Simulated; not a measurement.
# Cl9Ge6, a composed functional: a self-consistent calculation at fixed positions

Program: an electronic-structure code (development build), plane waves with its own PAW datasets. The cell is a crystal's, with a point defect. It was generated, and needn't be a real material.

## Input

Lengths are in Å, energies in eV and positions fractional. Keys for the starting density, mixing and convergence are left out.

```yaml
crystal:
  lattice:
    - [8.428073, 0.01712, -4.6e-05]
    - [-4.19921, 7.313038, 0.014905]
    - [-3.1e-05, 0.011601, 5.72358]
  atoms:
    - { symbol: Cl, position: [0.236709, 0.991166, 0.250834] }
    - { symbol: Cl, position: [0.233994, 0.244881, 0.75023] }
    - { symbol: Cl, position: [0.009165, 0.231806, 0.259022] }
    - { symbol: Cl, position: [0.777278, 0.004835, 0.741407] }
    - { symbol: Cl, position: [0.751601, 0.758742, 0.24752] }
    - { symbol: Cl, position: [0.327347, 0.674937, 0.009416] }
    - { symbol: Cl, position: [0.67846, 0.334223, 0.467221] }
    - { symbol: Cl, position: [0.65933, 0.336843, 0.00481] }
    - { symbol: Cl, position: [0.331993, 0.652765, 0.504952] }
    - { symbol: Ge, position: [0.629671, 0.010459, 0.257349] }
    - { symbol: Ge, position: [0.616625, 0.612375, 0.754737] }
    - { symbol: Ge, position: [0.011689, 0.633356, 0.259621] }
    - { symbol: Ge, position: [0.378083, 0.992974, 0.739743] }
    - { symbol: Ge, position: [0.377743, 0.385823, 0.232709] }
    - { symbol: Ge, position: [0.002276, 0.375271, 0.768716] }
kpoints:
  mp_grid: { grid: [3, 3, 3], shift: [0.0, 0.0, 0.5] }
magnetization:
  spin_polarized: false
scf:
  occupations: { method: fermi_dirac }
  lower_state_search: "off"
hamiltonian:
  pseudopotentials: { kind: paw }
  xc: { exchange: rpw86, correlation: pbe }
basis:
  ecutwfc: 420
```

## Result

- Free energy: -35817.4524 eV per cell, -2387.8302 eV per atom (its zero depends on the PAW datasets)
- Energy extrapolated to zero smearing: -35817.3014 eV per cell
- Valence electrons: 147
- k-points at the start of the run: 14
- Spin: not polarised

Electrons near each atom are the smooth valence density's integral over a sphere (radii in Å: Cl 1.28, Ge 1.40). The spheres may overlap, only waves up to 11 Å⁻¹ are summed, and the values aren't ionic charges.

| Atom | Electrons |
|---|---|
| Cl 1 | 6.15 |
| Cl 2 | 6.16 |
| Cl 3 | 6.15 |
| Cl 4 | 6.14 |
| Cl 5 | 6.15 |
| Cl 6 | 6.20 |
| Cl 7 | 6.20 |
| Cl 8 | 6.20 |
| Cl 9 | 6.20 |
| Ge 10 | 12.23 |
| Ge 11 | 12.22 |
| Ge 12 | 12.31 |
| Ge 13 | 12.21 |
| Ge 14 | 12.24 |
| Ge 15 | 12.23 |

Long-wave Fourier components of the smooth valence density, as its integral over the cell times exp(-iG·r), in electrons:

| h k l | d, Å | Re | Im |
|---|---|---|---|
| 0 1 0 | 7.322 | -10.5 | -5.98 |
| 1 0 0 | 7.317 | -14.6 | -1.46 |
| 1 -1 0 | 7.292 | -9.46 | 7.57 |
| 0 0 1 | 5.723 | 0.56 | -7.28 |
| 0 1 1 | 4.518 | 2.36 | -1.90 |
| 1 0 1 | 4.513 | 0.32 | -5.33 |
| 1 -1 -1 | 4.507 | 7.97 | -0.45 |
| 1 0 -1 | 4.504 | -1.11 | 3.50 |
| 0 1 -1 | 4.500 | -7.92 | -0.79 |
| 1 -1 1 | 4.498 | -4.16 | 0.83 |
| 1 1 0 | 4.231 | -15.1 | -3.54 |
| 1 -2 0 | 4.216 | -19.3 | 1.40 |
| 2 -1 0 | 4.214 | -18.8 | 6.42 |
| 0 2 0 | 3.661 | 10.4 | -0.98 |

This state isn't known to be the ground state.
